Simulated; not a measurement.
# SnCoF6, r2SCAN: a self-consistent calculation at fixed positions

Program: an electronic-structure code (development build), plane waves with its own PAW datasets. The cell is a known structure type with other elements put in, at an estimated volume. It was generated, and needn't be a real material.

## Input

Lengths are in Å, energies in eV and positions fractional. Keys for the starting density, mixing and convergence are left out.

```yaml
crystal:
  lattice:
    - [2.58788082, 4.48233943, 0.0]
    - [-2.58788082, 4.48233943, 0.0]
    - [0.0, -2.98822326, 4.63600282]
  atoms:
    - { symbol: Sn, position: [0.5, 0.5, 0.5] }
    - { symbol: Co, position: [0.0, 0.0, 0.0] }
    - { symbol: F, position: [0.239, 0.619, 0.76] }
    - { symbol: F, position: [0.902, 0.239, 0.76] }
    - { symbol: F, position: [0.619, 0.902, 0.76] }
    - { symbol: F, position: [0.761, 0.381, 0.24] }
    - { symbol: F, position: [0.098, 0.761, 0.24] }
    - { symbol: F, position: [0.381, 0.098, 0.24] }
kpoints:
  mp_grid: { grid: [4, 4, 4], shift: [0.0, 0.0, 0.0] }
magnetization:
  spin_polarized: false
scf:
  occupations: { method: fermi_dirac }
  lower_state_search: "off"
hamiltonian:
  pseudopotentials: { kind: paw }
  xc: r2scan
basis:
  ecutwfc: 500
```

## Result

- Free energy: -16029.5718 eV per cell, -2003.6965 eV per atom (its zero depends on the PAW datasets)
- Energy extrapolated to zero smearing: -16029.5205 eV per cell
- Valence electrons: 73
- k-points at the start of the run: 14
- Spin: not polarised

Electrons near each atom are the smooth valence density's integral over a sphere (radii in Å: Sn 1.40, Co 1.39, F 0.96). The spheres may overlap, only waves up to 11 Å⁻¹ are summed, and the values aren't ionic charges.

| Atom | Electrons |
|---|---|
| Sn 1 | 12.16 |
| Co 2 | 16.94 |
| F 3 | 6.72 |
| F 4 | 6.72 |
| F 5 | 6.72 |
| F 6 | 6.72 |
| F 7 | 6.72 |
| F 8 | 6.72 |

Long-wave Fourier components of the smooth valence density, as its integral over the cell times exp(-iG·r), in electrons:

| h k l | d, Å | Re | Im |
|---|---|---|---|
| 0 0 1 | 4.636 | 6.48 | 0.00 |
| 0 1 0 | 4.266 | 6.06 | 0.00 |
| 1 0 0 | 4.266 | 6.06 | 0.00 |
| 1 1 -1 | 4.266 | 6.06 | 0.00 |
| 0 1 -1 | 3.768 | 26.0 | 0.00 |
| 1 0 -1 | 3.768 | 26.0 | 0.00 |
| 1 1 0 | 3.768 | 26.0 | 0.00 |
| 0 1 1 | 2.747 | 16.7 | 0.00 |
| 1 0 1 | 2.747 | 16.7 | 0.00 |
| 1 1 -2 | 2.747 | 16.7 | 0.00 |
| 1 2 -1 | 2.588 | 4.02 | 0.00 |
| 1 -1 0 | 2.588 | 4.02 | 0.00 |
| 2 1 -1 | 2.588 | 4.02 | 0.00 |
| 0 1 -2 | 2.364 | 3.26 | 0.00 |

This state isn't known to be the ground state.
